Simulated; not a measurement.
# NdMn2Si2, PBE: a self-consistent calculation at fixed positions

Program: an electronic-structure code (development build), plane waves with its own PAW datasets. The cell matches entry 1539058 of the Crystallography Open Database, at 1.007 times its volume per atom.

## Input

Lengths are in Å, energies in eV and positions fractional. Keys for the starting density, mixing and convergence are left out.

```yaml
crystal:
  lattice:
    - [-2.01043784, 2.01043784, 5.28899029]
    - [2.01043784, -2.01043784, 5.28899029]
    - [2.01043784, 2.01043784, -5.28899029]
  atoms:
    - { symbol: Nd, position: [0.0, 0.0, 0.0], spin: 3.0 }
    - { symbol: Mn, position: [0.75, 0.25, 0.5], spin: -4.5 }
    - { symbol: Mn, position: [0.25, 0.75, 0.5], spin: 4.5 }
    - { symbol: Si, position: [0.378, 0.378, 0.0] }
    - { symbol: Si, position: [0.622, 0.622, 0.0] }
kpoints:
  mp_grid: { grid: [5, 5, 6], shift: [0.0, 0.0, 0.5] }
magnetization:
  spin_polarized: true
scf:
  occupations: { method: gaussian, width: 0.0884 }
hamiltonian:
  pseudopotentials: { kind: paw }
  xc: pbe
basis:
  ecutwfc: 420
```

## Result

- Free energy: -16402.9893 eV per cell, -3280.5979 eV per atom (its zero depends on the PAW datasets)
- Energy extrapolated to zero smearing: -16402.9829 eV per cell
- Valence electrons: 52
- k-points at the start of the run: 75 (the crystal's symmetry wasn't imposed)
- Spin: collinear
- Total spin moment of the cell: about -0.7 μB

Electrons near each atom are the smooth valence density's integral over a sphere (radii in Å: Nd 1.40, Mn 1.40, Si 1.40). The spheres may overlap, only waves up to 11 Å⁻¹ are summed, and the values aren't ionic charges. The spin moments are the program's own, from other spheres that don't overlap.

| Atom | Electrons | Spin moment, μB |
|---|---|---|
| Nd 1 | 11.56 | 3.22 |
| Mn 2 | 14.64 | -2.07 |
| Mn 3 | 14.64 | -2.07 |
| Si 4 | 3.64 | 0.07 |
| Si 5 | 3.64 | 0.07 |

Long-wave Fourier components of the smooth valence density, as its integral over the cell times exp(-iG·r), in electrons:

| h k l | d, Å | Re | Im |
|---|---|---|---|
| 1 1 -1 | 5.289 | -15.6 | 0.00 |
| 0 1 0 | 3.759 | 5.78 | 0.00 |
| 0 1 -1 | 3.759 | 5.78 | 0.00 |
| 1 0 0 | 3.759 | 5.78 | 0.00 |
| 1 0 -1 | 3.759 | 5.78 | 0.00 |
| 0 0 1 | 2.843 | -12.2 | 0.00 |
| 1 -1 0 | 2.843 | -12.2 | 0.00 |
| 1 2 -2 | 2.651 | 6.47 | 0.00 |
| 1 2 -1 | 2.651 | 6.47 | 0.00 |
| 2 1 -2 | 2.651 | 6.47 | 0.00 |
| 2 1 -1 | 2.651 | 6.47 | 0.00 |
| 2 2 -2 | 2.644 | 23.0 | 0.00 |
| 0 2 -1 | 2.504 | 23.3 | 0.00 |
| 1 1 0 | 2.504 | 23.3 | 0.00 |

This state isn't known to be the ground state. An open f shell has many self-consistent states, and a run often ends in a higher one.
